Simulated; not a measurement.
# Hf4B4Pd4, r2SCAN: a self-consistent calculation at fixed positions

Program: an electronic-structure code (development build), plane waves with its own PAW datasets. The cell is a known structure type with other elements put in, at an estimated volume. It was generated, and needn't be a real material.

## Input

Lengths are in Å, energies in eV and positions fractional. Keys for the starting density, mixing and convergence are left out.

```yaml
crystal:
  lattice:
    - [6.227713, 0.0, 0.0]
    - [0.0, 3.672171, 0.0]
    - [0.0, 0.0, 7.170876]
  atoms:
    - { symbol: Hf, position: [0.0274, 0.25, 0.1815] }
    - { symbol: Hf, position: [0.4726, 0.75, 0.6815] }
    - { symbol: Hf, position: [0.5274, 0.25, 0.3185] }
    - { symbol: Hf, position: [0.9726, 0.75, 0.8185] }
    - { symbol: B, position: [0.7645, 0.25, 0.6312] }
    - { symbol: B, position: [0.7355, 0.75, 0.1312] }
    - { symbol: B, position: [0.2645, 0.25, 0.8688] }
    - { symbol: B, position: [0.2355, 0.75, 0.3688] }
    - { symbol: Pd, position: [0.1426, 0.25, 0.559] }
    - { symbol: Pd, position: [0.3574, 0.75, 0.059] }
    - { symbol: Pd, position: [0.6426, 0.25, 0.941] }
    - { symbol: Pd, position: [0.8574, 0.75, 0.441] }
kpoints:
  mp_grid: { grid: [3, 5, 3], shift: [0.5, 0.0, 0.5] }
magnetization:
  spin_polarized: false
scf:
  occupations: { method: fermi_dirac }
  lower_state_search: "off"
hamiltonian:
  pseudopotentials: { kind: paw }
  xc: r2scan
basis:
  ecutwfc: 500
```

## Result

- Free energy: -91508.2692 eV per cell, -7625.6891 eV per atom (its zero depends on the PAW datasets)
- Energy extrapolated to zero smearing: -91508.1267 eV per cell
- Valence electrons: 188
- k-points at the start of the run: 12
- Spin: not polarised

Electrons near each atom are the smooth valence density's integral over a sphere (radii in Å: Hf 1.40, B 1.15, Pd 1.40). The spheres may overlap, only waves up to 11 Å⁻¹ are summed, and the values aren't ionic charges.

| Atom | Electrons |
|---|---|
| Hf 1 | 24.02 |
| Hf 2 | 24.02 |
| Hf 3 | 24.02 |
| Hf 4 | 24.02 |
| B 5 | 2.74 |
| B 6 | 2.74 |
| B 7 | 2.74 |
| B 8 | 2.74 |
| Pd 9 | 17.70 |
| Pd 10 | 17.70 |
| Pd 11 | 17.70 |
| Pd 12 | 17.70 |

Long-wave Fourier components of the smooth valence density, as its integral over the cell times exp(-iG·r), in electrons:

| h k l | d, Å | Re | Im |
|---|---|---|---|
| 1 0 1 | 4.702 | 0.34 | 0.00 |
| 1 0 -1 | 4.702 | 0.34 | 0.00 |
| 0 0 2 | 3.585 | -12.0 | 0.00 |
| 0 1 1 | 3.268 | -43.9 | 0.00 |
| 0 1 -1 | 3.268 | 43.9 | 0.00 |
| 2 0 0 | 3.114 | 50.7 | 0.00 |
| 1 0 2 | 3.107 | -28.6 | 0.00 |
| 1 0 -2 | 3.107 | 28.6 | 0.00 |
| 1 1 1 | 2.894 | 24.6 | 0.00 |
| 1 1 -1 | 2.894 | 24.6 | 0.00 |
| 1 -1 1 | 2.894 | -24.6 | 0.00 |
| 1 -1 -1 | 2.894 | -24.6 | 0.00 |
| 2 0 1 | 2.856 | -5.48 | 0.00 |
| 2 0 -1 | 2.856 | 5.48 | 0.00 |

This state isn't known to be the ground state.
